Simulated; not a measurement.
# Si12Er2, r2SCAN: a self-consistent calculation at fixed positions

Program: an electronic-structure code (development build), plane waves with its own PAW datasets. The cell is a known structure type with other elements put in, at an estimated volume. It was generated, and needn't be a real material.

## Input

Lengths are in Å, energies in eV and positions fractional. Keys for the starting density, mixing and convergence are left out.

```yaml
crystal:
  lattice:
    - [5.69877065, 0.0, 0.0]
    - [0.0, 5.69877065, 0.0]
    - [0.0, 0.0, 7.30520642]
  atoms:
    - { symbol: Si, position: [0.0, 0.0, 0.167] }
    - { symbol: Si, position: [0.0, 0.0, 0.833] }
    - { symbol: Si, position: [0.5, 0.5, 0.833] }
    - { symbol: Si, position: [0.5, 0.5, 0.167] }
    - { symbol: Si, position: [0.187, 0.687, 0.35] }
    - { symbol: Si, position: [0.313, 0.187, 0.35] }
    - { symbol: Si, position: [0.813, 0.313, 0.35] }
    - { symbol: Si, position: [0.687, 0.813, 0.35] }
    - { symbol: Si, position: [0.187, 0.313, 0.65] }
    - { symbol: Si, position: [0.313, 0.813, 0.65] }
    - { symbol: Si, position: [0.813, 0.687, 0.65] }
    - { symbol: Si, position: [0.687, 0.187, 0.65] }
    - { symbol: Er, position: [0.0, 0.5, 0.0] }
    - { symbol: Er, position: [0.5, 0.0, 0.0] }
kpoints:
  mp_grid: { grid: [3, 3, 3], shift: [0.5, 0.5, 0.5] }
magnetization:
  spin_polarized: false
scf:
  occupations: { method: fermi_dirac }
  lower_state_search: standard
hamiltonian:
  pseudopotentials: { kind: paw }
  xc: r2scan
basis:
  ecutwfc: 500
```

## Result

- Free energy: -31858.8812 eV per cell, -2275.6344 eV per atom (its zero depends on the PAW datasets)
- Energy extrapolated to zero smearing: -31858.4796 eV per cell
- Valence electrons: 92
- k-points at the start of the run: 14 (the crystal's symmetry wasn't imposed)
- Spin: not polarised

Electrons near each atom are the smooth valence density's integral over a sphere (radii in Å: Si 1.40, Er 1.40). The spheres may overlap, only waves up to 11 Å⁻¹ are summed, and the values aren't ionic charges.

| Atom | Electrons |
|---|---|
| Si 1 | 3.63 |
| Si 2 | 3.63 |
| Si 3 | 3.63 |
| Si 4 | 3.63 |
| Si 5 | 3.36 |
| Si 6 | 3.36 |
| Si 7 | 3.36 |
| Si 8 | 3.36 |
| Si 9 | 3.37 |
| Si 10 | 3.37 |
| Si 11 | 3.37 |
| Si 12 | 3.37 |
| Er 13 | 20.08 |
| Er 14 | 20.08 |

Long-wave Fourier components of the smooth valence density, as its integral over the cell times exp(-iG·r), in electrons:

| h k l | d, Å | Re | Im |
|---|---|---|---|
| 0 0 1 | 7.305 | 31.6 | 0.00 |
| 1 1 0 | 4.030 | -28.5 | 0.00 |
| 1 -1 0 | 4.030 | -28.5 | 0.00 |
| 0 0 2 | 3.653 | 24.9 | 0.01 |
| 1 1 1 | 3.528 | -27.7 | -0.01 |
| 1 1 -1 | 3.528 | -27.7 | 0.01 |
| 1 -1 1 | 3.528 | -27.7 | -0.01 |
| 1 -1 -1 | 3.528 | -27.7 | 0.01 |
| 0 2 0 | 2.849 | 26.8 | 0.00 |
| 2 0 0 | 2.849 | 26.8 | 0.00 |
| 1 1 2 | 2.706 | -28.2 | 0.00 |
| 1 1 -2 | 2.706 | -28.2 | 0.00 |
| 1 -1 2 | 2.706 | -28.2 | 0.00 |
| 1 -1 -2 | 2.706 | -28.2 | 0.00 |

This state isn't known to be the ground state.
